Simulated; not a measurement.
# In5PdYb, PBE: a self-consistent calculation at fixed positions

Program: an electronic-structure code (development build), plane waves with its own PAW datasets. The cell is a known structure type with other elements put in, then strained and with its atoms displaced. It was generated, and needn't be a real material.

## Input

Lengths are in Å, energies in eV and positions fractional. Keys for the starting density, mixing and convergence are left out.

```yaml
crystal:
  lattice:
    - [4.529121, -0.000409, -0.007111]
    - [-0.000409, 4.681308, 0.058802]
    - [-0.011395, 0.09422, 7.292239]
  atoms:
    - { symbol: In, position: [0.479881, 0.560835, 0.016627] }
    - { symbol: Pd, position: [0.983603, 0.999101, 0.471863] }
    - { symbol: In, position: [0.457806, 0.040983, 0.263057] }
    - { symbol: In, position: [0.032143, 0.5393, 0.312786] }
    - { symbol: In, position: [0.463313, 0.997857, 0.707195] }
    - { symbol: In, position: [0.969631, 0.534448, 0.679469] }
    - { symbol: Yb, position: [8.8e-05, 0.959284, 0.979482] }
kpoints:
  mp_grid: { grid: [4, 4, 3], shift: [0.0, 0.0, 0.0] }
magnetization:
  spin_polarized: false
scf:
  occupations: { method: fermi_dirac }
  lower_state_search: "off"
hamiltonian:
  pseudopotentials: { kind: paw }
  xc: pbe
basis:
  ecutwfc: 420
```

## Result

- Free energy: -48758.0686 eV per cell, -6965.4384 eV per atom (its zero depends on the PAW datasets)
- Energy extrapolated to zero smearing: -48758.0069 eV per cell
- Valence electrons: 107
- k-points at the start of the run: 26
- Spin: not polarised

Electrons near each atom are the smooth valence density's integral over a sphere (radii in Å: In 1.40, Pd 1.40, Yb 1.40). The spheres may overlap, only waves up to 11 Å⁻¹ are summed, and the values aren't ionic charges.

| Atom | Electrons |
|---|---|
| In 1 | 11.59 |
| Pd 2 | 17.52 |
| In 3 | 11.61 |
| In 4 | 11.68 |
| In 5 | 11.54 |
| In 6 | 11.58 |
| Yb 7 | 22.21 |

Long-wave Fourier components of the smooth valence density, as its integral over the cell times exp(-iG·r), in electrons:

| h k l | d, Å | Re | Im |
|---|---|---|---|
| 0 0 1 | 7.290 | 3.71 | -1.89 |
| 0 1 0 | 4.680 | 25.2 | 11.2 |
| 1 0 0 | 4.529 | 24.9 | -4.74 |
| 0 1 1 | 3.985 | -2.48 | 7.51 |
| 0 1 -1 | 3.894 | 2.37 | 5.64 |
| 1 0 -1 | 3.853 | -4.70 | -2.85 |
| 1 0 1 | 3.842 | -11.6 | -0.87 |
| 0 0 2 | 3.645 | 10.7 | 3.83 |
| 1 -1 0 | 3.255 | 5.56 | -8.67 |
| 1 1 0 | 3.255 | 5.43 | 5.37 |
| 1 -1 -1 | 2.994 | 17.8 | 1.12 |
| 1 1 1 | 2.989 | 24.0 | -0.72 |
| 1 1 -1 | 2.955 | 15.8 | 0.95 |
| 1 -1 1 | 2.950 | 20.3 | -0.05 |

This state isn't known to be the ground state.
